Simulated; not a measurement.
# CB2TbNi2, PBE: a self-consistent calculation at fixed positions

Program: an electronic-structure code (development build), plane waves with its own PAW datasets. The cell matches entry 1521228 of the Crystallography Open Database, at 0.980 times its volume per atom.

## Input

Lengths are in Å, energies in eV and positions fractional. Keys for the starting density, mixing and convergence are left out.

```yaml
crystal:
  lattice:
    - [0.0, 3.524277, 0.0]
    - [3.524277, 0.0, 0.0]
    - [1.762138, 1.762138, -5.189913]
  atoms:
    - { symbol: C, position: [0.0, 0.0, 0.0] }
    - { symbol: B, position: [0.1425, 0.1425, 0.715] }
    - { symbol: B, position: [0.8575, 0.8575, 0.285] }
    - { symbol: Tb, position: [0.5, 0.5, 0.0] }
    - { symbol: Ni, position: [0.75, 0.25, 0.5] }
    - { symbol: Ni, position: [0.25, 0.75, 0.5] }
kpoints:
  mp_grid: { grid: [5, 5, 4], shift: [0.0, 0.0, 0.5] }
magnetization:
  spin_polarized: false
scf:
  occupations: { method: fermi_dirac }
  lower_state_search: "off"
hamiltonian:
  pseudopotentials: { kind: paw }
  xc: pbe
basis:
  ecutwfc: 420
```

## Result

- Free energy: -22183.8967 eV per cell, -3697.3161 eV per atom (its zero depends on the PAW datasets)
- Energy extrapolated to zero smearing: -22183.4981 eV per cell
- Valence electrons: 65
- k-points at the start of the run: 30
- Spin: not polarised

Electrons near each atom are the smooth valence density's integral over a sphere (radii in Å: C 1.06, B 1.15, Tb 1.40, Ni 1.38). The spheres may overlap, only waves up to 11 Å⁻¹ are summed, and the values aren't ionic charges.

| Atom | Electrons |
|---|---|
| C 1 | 4.27 |
| B 2 | 3.44 |
| B 3 | 3.44 |
| Tb 4 | 17.05 |
| Ni 5 | 18.19 |
| Ni 6 | 18.19 |

Long-wave Fourier components of the smooth valence density, as its integral over the cell times exp(-iG·r), in electrons:

| h k l | d, Å | Re | Im |
|---|---|---|---|
| 0 0 1 | 5.190 | -14.4 | 0.00 |
| 0 1 0 | 3.337 | -7.89 | 0.00 |
| 1 0 0 | 3.337 | -7.89 | 0.00 |
| 0 1 1 | 3.337 | -7.89 | 0.00 |
| 1 0 1 | 3.337 | -7.89 | 0.00 |
| 0 0 2 | 2.595 | 35.6 | 0.00 |
| 1 1 1 | 2.492 | -10.7 | 0.00 |
| 1 -1 0 | 2.492 | -10.7 | 0.00 |
| 0 1 2 | 2.469 | -9.61 | 0.00 |
| 0 1 -1 | 2.469 | -9.61 | 0.00 |
| 1 0 2 | 2.469 | -9.61 | 0.00 |
| 1 0 -1 | 2.469 | -9.61 | 0.00 |
| 1 1 0 | 2.247 | 33.0 | 0.00 |
| 1 1 2 | 2.247 | 33.0 | 0.00 |

This state isn't known to be the ground state.
